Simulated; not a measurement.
# K2F6RhNa, r2SCAN: a self-consistent calculation at fixed positions

Program: an electronic-structure code (development build), plane waves with its own PAW datasets. The cell is strained, with displaced atoms. It was generated, and needn't be a real material.

## Input

Lengths are in Å, energies in eV and positions fractional. Keys for the starting density, mixing and convergence are left out.

```yaml
crystal:
  lattice:
    - [0.074457, 4.16515, 4.344371]
    - [4.185785, 0.025521, 4.393307]
    - [4.122991, 4.151292, 0.088315]
  atoms:
    - { symbol: K, position: [0.26251, 0.247984, 0.247569] }
    - { symbol: K, position: [0.749964, 0.743612, 0.764373] }
    - { symbol: F, position: [0.761944, 0.243679, 0.232078] }
    - { symbol: F, position: [0.232212, 0.764535, 0.229618] }
    - { symbol: F, position: [0.24021, 0.761916, 0.759623] }
    - { symbol: F, position: [0.765638, 0.243934, 0.765775] }
    - { symbol: F, position: [0.244216, 0.233246, 0.760681] }
    - { symbol: F, position: [0.759934, 0.763159, 0.249994] }
    - { symbol: Rh, position: [0.007644, 0.993991, 0.004177] }
    - { symbol: Na, position: [0.495583, 0.504025, 0.506643] }
kpoints:
  mp_grid: { grid: [4, 4, 4], shift: [0.0, 0.0, 0.0] }
magnetization:
  spin_polarized: false
scf:
  occupations: { method: tetrahedron }
  lower_state_search: "off"
hamiltonian:
  pseudopotentials: { kind: paw }
  xc: r2scan
basis:
  ecutwfc: 500
```

## Result

- Free energy: -15856.1787 eV per cell, -1585.6179 eV per atom (its zero depends on the PAW datasets)
- Valence electrons: 86
- k-points at the start of the run: 36
- Spin: not polarised

Electrons near each atom are the smooth valence density's integral over a sphere (radii in Å: K 1.40, F 0.96, Rh 1.40, Na 1.40). The spheres may overlap, only waves up to 11 Å⁻¹ are summed, and the values aren't ionic charges.

| Atom | Electrons |
|---|---|
| K 1 | 7.81 |
| K 2 | 7.81 |
| F 3 | 6.75 |
| F 4 | 6.79 |
| F 5 | 6.75 |
| F 6 | 6.74 |
| F 7 | 6.71 |
| F 8 | 6.71 |
| Rh 9 | 16.69 |
| Na 10 | 8.57 |

Long-wave Fourier components of the smooth valence density, as its integral over the cell times exp(-iG·r), in electrons:

| h k l | d, Å | Re | Im |
|---|---|---|---|
| 1 1 1 | 4.912 | 10.4 | -0.22 |
| 0 1 0 | 4.873 | 8.61 | 0.65 |
| 1 0 0 | 4.799 | 8.28 | -0.81 |
| 0 0 1 | 4.779 | 9.67 | 0.00 |
| 1 1 0 | 4.323 | 20.4 | -0.49 |
| 1 0 1 | 4.145 | 20.4 | -0.68 |
| 0 1 1 | 4.115 | 20.1 | -0.74 |
| 1 2 1 | 3.030 | 16.6 | -0.58 |
| 2 1 1 | 3.006 | 16.7 | -1.41 |
| 0 1 -1 | 2.978 | 16.3 | 0.90 |
| 1 0 -1 | 2.933 | 16.0 | 0.27 |
| 1 1 2 | 2.924 | 16.2 | -3.19 |
| 1 -1 0 | 2.917 | 16.0 | -1.92 |
| 2 2 1 | 2.616 | 2.64 | -0.14 |

This state isn't known to be the ground state.
